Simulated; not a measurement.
# Y2Ge2Ti2, r2SCAN: a self-consistent calculation at fixed positions

Program: an electronic-structure code (development build), plane waves with its own PAW datasets. The cell matches entry 1521601 of the Crystallography Open Database, at 1.022 times its volume per atom.

## Input

Lengths are in Å, energies in eV and positions fractional. Keys for the starting density, mixing and convergence are left out.

```yaml
crystal:
  lattice:
    - [4.07919239, 0.0, 0.0]
    - [0.0, 4.07919239, 0.0]
    - [0.0, 0.0, 7.68689502]
  atoms:
    - { symbol: "Y", position: [0.25, 0.25, 0.658], spin: 0.0 }
    - { symbol: "Y", position: [0.75, 0.75, 0.342], spin: 0.0 }
    - { symbol: Ge, position: [0.25, 0.25, 0.257], spin: 0.0 }
    - { symbol: Ge, position: [0.75, 0.75, 0.743], spin: 0.0 }
    - { symbol: Ti, position: [0.75, 0.25, 0.0], spin: 1.0 }
    - { symbol: Ti, position: [0.25, 0.75, 0.0], spin: -1.0 }
kpoints:
  mp_grid: { grid: [5, 5, 3], shift: [0.0, 0.0, 0.0] }
magnetization:
  spin_polarized: true
scf:
  occupations: { method: fermi_dirac }
hamiltonian:
  pseudopotentials: { kind: paw }
  xc: r2scan
basis:
  ecutwfc: 500
```

## Result

- Free energy: -21338.8694 eV per cell, -3556.4782 eV per atom (its zero depends on the PAW datasets)
- Energy extrapolated to zero smearing: -21338.8182 eV per cell
- Valence electrons: 74
- k-points at the start of the run: 12
- Spin: collinear
- Total spin moment of the cell: about -1.1 μB

Electrons near each atom are the smooth valence density's integral over a sphere (radii in Å: Y 1.40, Ge 1.40, Ti 1.40). The spheres may overlap, only waves up to 11 Å⁻¹ are summed, and the values aren't ionic charges. The spin moments are the program's own, from other spheres that don't overlap.

| Atom | Electrons | Spin moment, μB |
|---|---|---|
| Y 1 | 8.86 | 0.12 |
| Y 2 | 8.86 | 0.12 |
| Ge 3 | 13.16 | 0.02 |
| Ge 4 | 13.16 | 0.02 |
| Ti 5 | 10.74 | -0.72 |
| Ti 6 | 10.74 | -0.72 |

Long-wave Fourier components of the smooth valence density, as its integral over the cell times exp(-iG·r), in electrons:

| h k l | d, Å | Re | Im |
|---|---|---|---|
| 0 0 1 | 7.687 | 10.4 | 0.00 |
| 0 0 2 | 3.843 | -10.3 | 0.00 |
| 0 1 1 | 3.603 | -10.8 | 0.00 |
| 0 1 -1 | 3.603 | 10.8 | 0.00 |
| 1 0 1 | 3.603 | -10.8 | 0.00 |
| 1 0 -1 | 3.603 | 10.8 | 0.00 |
| 1 1 0 | 2.884 | -15.1 | 0.00 |
| 1 -1 0 | 2.884 | 15.1 | 0.00 |
| 0 1 2 | 2.797 | -6.98 | 0.00 |
| 0 1 -2 | 2.797 | 6.98 | 0.00 |
| 1 0 2 | 2.797 | -6.98 | 0.00 |
| 1 0 -2 | 2.797 | 6.98 | 0.00 |
| 1 1 1 | 2.701 | 19.0 | 0.00 |
| 1 1 -1 | 2.701 | 19.0 | 0.00 |

This state isn't known to be the ground state.
